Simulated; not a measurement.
# CdBr2, HSE06: a self-consistent calculation at fixed positions

Program: an electronic-structure code (development build), plane waves with its own PAW datasets. The cell is a known structure type with other elements put in, then strained and with its atoms displaced. It was generated, and needn't be a real material.

## Input

Lengths are in Å, energies in eV and positions fractional. Keys for the starting density, mixing and convergence are left out.

```yaml
crystal:
  lattice:
    - [1.250482, -3.781747, -0.03534]
    - [0.003183, 2.060276, -3.331045]
    - [6.354355, -0.059424, -0.04278]
  atoms:
    - { symbol: Cd, position: [0.027624, 0.013194, 0.000568] }
    - { symbol: Br, position: [0.481102, 0.717313, 0.798884] }
    - { symbol: Br, position: [0.537653, 0.256897, 0.231457] }
kpoints:
  mp_grid: { grid: [4, 3, 2], shift: [0, 0, 0] }
magnetization:
  spin_polarized: false
scf:
  occupations: { method: fermi_dirac, width: 0.0398 }
hamiltonian:
  pseudopotentials: { kind: paw }
  xc: hse06
basis:
  ecutwfc: 420
```

## Result

The hybrid ran on the mesh above. Its free energy and density were then corrected to a 6×5×3 mesh, by adding the change that a PBE run showed between the two meshes.

- Free energy: -13830.3713 eV per cell, -4610.1238 eV per atom (its zero depends on the PAW datasets)
- Valence electrons: 34
- k-points at the start of the run: 14
- Spin: not polarised

Electrons near each atom are the smooth valence density's integral over a sphere (radii in Å: Cd 1.40, Br 1.40). The spheres may overlap, only waves up to 11 Å⁻¹ are summed, and the values aren't ionic charges.

| Atom | Electrons |
|---|---|
| Cd 1 | 18.83 |
| Br 2 | 6.27 |
| Br 3 | 6.21 |

Long-wave Fourier components of the smooth valence density, as its integral over the cell times exp(-iG·r), in electrons:

| h k l | d, Å | Re | Im |
|---|---|---|---|
| 0 0 1 | 5.900 | 20.0 | -0.32 |
| 1 0 1 | 3.409 | 14.0 | -2.51 |
| 1 -1 0 | 3.347 | 13.9 | -1.25 |
| 0 1 0 | 3.346 | 13.4 | -1.26 |
| 1 0 0 | 3.220 | 7.41 | -2.05 |
| 0 1 1 | 3.188 | 7.50 | -1.13 |
| 1 -1 1 | 3.185 | 7.73 | 0.17 |
| 0 0 2 | 2.950 | 8.46 | 0.85 |
| 1 0 2 | 2.741 | 16.9 | -3.40 |
| 1 -1 -1 | 2.698 | 16.9 | -1.30 |
| 0 1 -1 | 2.694 | 16.7 | -0.24 |
| 1 0 -1 | 2.467 | 9.97 | -2.02 |
| 0 1 2 | 2.463 | 10.4 | -0.93 |
| 1 -1 2 | 2.459 | 10.2 | -0.68 |

This state isn't known to be the ground state.
